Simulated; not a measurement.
# Sm, HSE06: a self-consistent calculation at fixed positions

Program: an electronic-structure code (development build), plane waves with its own PAW datasets. The cell is a known structure type with other elements put in, at an estimated volume. It was generated, and needn't be a real material.

## Input

Lengths are in Å, energies in eV and positions fractional. Keys for the starting density, mixing and convergence are left out.

```yaml
crystal:
  lattice:
    - [-2.018558, 2.018558, 2.018558]
    - [2.018558, -2.018558, 2.018558]
    - [2.018558, 2.018558, -2.018558]
  atoms:
    - { symbol: Sm, position: [0.0, 0.0, 0.0] }
kpoints:
  mp_grid: { grid: [4, 4, 4], shift: [0, 0, 0] }
magnetization:
  spin_polarized: false
scf:
  occupations: { method: fermi_dirac }
hamiltonian:
  pseudopotentials: { kind: paw }
  xc: hse06
basis:
  ecutwfc: 420
```

## Result

The hybrid ran on the mesh above. Its free energy and density were then corrected to a 6×6×6 mesh, by adding the change that a PBE run showed between the two meshes.

- Free energy: -8240.6422 eV per cell, -8240.6422 eV per atom (its zero depends on the PAW datasets)
- Valence electrons: 16
- Spin: not polarised

Electrons near each atom are the smooth valence density's integral over a sphere (radii in Å: Sm 1.40). The spheres may overlap, only waves up to 11 Å⁻¹ are summed, and the values aren't ionic charges.

| Atom | Electrons |
|---|---|
| Sm 1 | 13.79 |

Long-wave Fourier components of the smooth valence density, as its integral over the cell times exp(-iG·r), in electrons:

| h k l | d, Å | Re | Im |
|---|---|---|---|
| 0 0 1 | 2.855 | 8.29 | 0.00 |
| 0 1 0 | 2.855 | 8.29 | 0.00 |
| 0 1 -1 | 2.855 | 8.29 | 0.00 |
| 1 0 0 | 2.855 | 8.29 | 0.00 |
| 1 0 -1 | 2.855 | 8.29 | 0.00 |
| 1 -1 0 | 2.855 | 8.29 | 0.00 |
| 1 1 -1 | 2.019 | 5.37 | 0.00 |
| 1 -1 1 | 2.019 | 5.37 | 0.00 |
| 1 -1 -1 | 2.019 | 5.37 | 0.00 |
| 0 1 1 | 1.648 | 3.46 | 0.00 |
| 0 1 -2 | 1.648 | 3.46 | 0.00 |
| 0 2 -1 | 1.648 | 3.46 | 0.00 |
| 1 0 1 | 1.648 | 3.46 | 0.00 |
| 1 0 -2 | 1.648 | 3.46 | 0.00 |

A later search on this cell and these settings reached a lower state, so the state above isn't the ground state.
